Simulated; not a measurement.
# Ru3Zr3Si3, r2SCAN: a self-consistent calculation at fixed positions

Program: an electronic-structure code (development build), plane waves with its own PAW datasets. The cell is strained, with displaced atoms. It was generated, and needn't be a real material.

## Input

Lengths are in Å, energies in eV and positions fractional. Keys for the starting density, mixing and convergence are left out.

```yaml
crystal:
  lattice:
    - [3.415502, 5.856942, -0.033422]
    - [-3.348452, 5.818231, -0.03355]
    - [7.0e-05, -0.021241, 3.706481]
  atoms:
    - { symbol: Ru, position: [0.268693, 0.735152, 0.010863] }
    - { symbol: Ru, position: [0.743923, 0.997521, 0.023042] }
    - { symbol: Ru, position: [0.970905, 0.281623, 0.988702] }
    - { symbol: Zr, position: [0.599646, 0.417212, 0.497245] }
    - { symbol: Zr, position: [0.418343, 0.977977, 0.490418] }
    - { symbol: Zr, position: [0.975301, 0.608367, 0.478495] }
    - { symbol: Si, position: [0.016442, 0.98662, 0.504762] }
    - { symbol: Si, position: [0.335329, 0.327484, 0.024067] }
    - { symbol: Si, position: [0.656694, 0.669057, 0.01081] }
kpoints:
  mp_grid: { grid: [3, 3, 5], shift: [0.0, 0.0, 0.5] }
magnetization:
  spin_polarized: false
scf:
  occupations: { method: fermi_dirac }
  lower_state_search: "off"
hamiltonian:
  pseudopotentials: { kind: paw }
  xc: r2scan
basis:
  ecutwfc: 500
```

## Result

- Free energy: -32182.2310 eV per cell, -3575.8034 eV per atom (its zero depends on the PAW datasets)
- Energy extrapolated to zero smearing: -32182.1596 eV per cell
- Valence electrons: 96
- k-points at the start of the run: 23
- Spin: not polarised

Electrons near each atom are the smooth valence density's integral over a sphere (radii in Å: Ru 1.40, Zr 1.40, Si 1.40). The spheres may overlap, only waves up to 11 Å⁻¹ are summed, and the values aren't ionic charges.

| Atom | Electrons |
|---|---|
| Ru 1 | 15.36 |
| Ru 2 | 15.27 |
| Ru 3 | 15.29 |
| Zr 4 | 10.11 |
| Zr 5 | 10.12 |
| Zr 6 | 10.09 |
| Si 7 | 3.77 |
| Si 8 | 3.65 |
| Si 9 | 4.12 |

Long-wave Fourier components of the smooth valence density, as its integral over the cell times exp(-iG·r), in electrons:

| h k l | d, Å | Re | Im |
|---|---|---|---|
| 1 0 0 | 5.882 | 4.53 | 4.72 |
| 1 1 0 | 5.837 | 6.49 | -2.60 |
| 0 1 0 | 5.823 | 3.58 | 3.30 |
| 0 0 1 | 3.706 | 13.9 | -3.58 |
| 2 1 0 | 3.390 | -14.6 | -9.11 |
| 1 -1 0 | 3.382 | -18.3 | 9.14 |
| 1 2 0 | 3.356 | -15.9 | 10.2 |
| 1 1 -1 | 3.145 | 8.56 | 0.47 |
| 1 0 -1 | 3.144 | 9.56 | -0.26 |
| 0 1 -1 | 3.135 | 6.76 | -0.45 |
| 1 0 1 | 3.128 | 10.7 | 1.00 |
| 0 1 1 | 3.119 | 10.4 | -2.42 |
| 1 1 1 | 3.113 | 13.4 | 1.44 |
| 2 0 0 | 2.941 | 0.43 | 5.87 |

This state isn't known to be the ground state.
